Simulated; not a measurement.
# LuCo2Si2, r2SCAN: a self-consistent calculation at fixed positions

Program: an electronic-structure code (development build), plane waves with its own PAW datasets. The cell is a known structure type with other elements put in, at an estimated volume. It was generated, and needn't be a real material.

## Input

Lengths are in Å, energies in eV and positions fractional. Keys for the starting density, mixing and convergence are left out.

```yaml
crystal:
  lattice:
    - [0.0, 4.105444, 0.0]
    - [4.105444, 0.0, 0.0]
    - [2.052722, 2.052722, -4.67639]
  atoms:
    - { symbol: Lu, position: [0.0, 0.0, 0.0] }
    - { symbol: Co, position: [0.75, 0.25, 0.5] }
    - { symbol: Co, position: [0.25, 0.75, 0.5] }
    - { symbol: Si, position: [0.278, 0.278, 0.444] }
    - { symbol: Si, position: [0.722, 0.722, 0.556] }
kpoints:
  mp_grid: { grid: [5, 5, 4], shift: [0.5, 0.5, 0.0] }
magnetization:
  spin_polarized: false
scf:
  occupations: { method: fermi_dirac }
  lower_state_search: "off"
hamiltonian:
  pseudopotentials: { kind: paw }
  xc: r2scan
basis:
  ecutwfc: 500
```

## Result

- Free energy: -26283.5970 eV per cell, -5256.7194 eV per atom (its zero depends on the PAW datasets)
- Energy extrapolated to zero smearing: -26283.5440 eV per cell
- Valence electrons: 67
- k-points at the start of the run: 33
- Spin: not polarised

Electrons near each atom are the smooth valence density's integral over a sphere (radii in Å: Lu 1.40, Co 1.39, Si 1.40). The spheres may overlap, only waves up to 11 Å⁻¹ are summed, and the values aren't ionic charges.

| Atom | Electrons |
|---|---|
| Lu 1 | 22.85 |
| Co 2 | 17.73 |
| Co 3 | 17.73 |
| Si 4 | 4.61 |
| Si 5 | 4.61 |

Long-wave Fourier components of the smooth valence density, as its integral over the cell times exp(-iG·r), in electrons:

| h k l | d, Å | Re | Im |
|---|---|---|---|
| 0 0 1 | 4.676 | -13.6 | 0.00 |
| 0 1 0 | 3.759 | 18.6 | 0.00 |
| 0 1 1 | 3.759 | 18.6 | 0.00 |
| 1 0 0 | 3.759 | 18.6 | 0.00 |
| 1 0 1 | 3.759 | 18.6 | 0.00 |
| 1 1 1 | 2.903 | -6.23 | 0.00 |
| 1 -1 0 | 2.903 | -6.23 | 0.00 |
| 0 1 2 | 2.483 | 15.5 | 0.00 |
| 0 1 -1 | 2.483 | 15.5 | 0.00 |
| 1 0 2 | 2.483 | 15.5 | 0.00 |
| 1 0 -1 | 2.483 | 15.5 | 0.00 |
| 1 1 0 | 2.466 | 36.7 | 0.00 |
| 1 1 2 | 2.466 | 36.7 | 0.00 |
| 1 -1 1 | 2.466 | 36.7 | 0.00 |

This state isn't known to be the ground state.
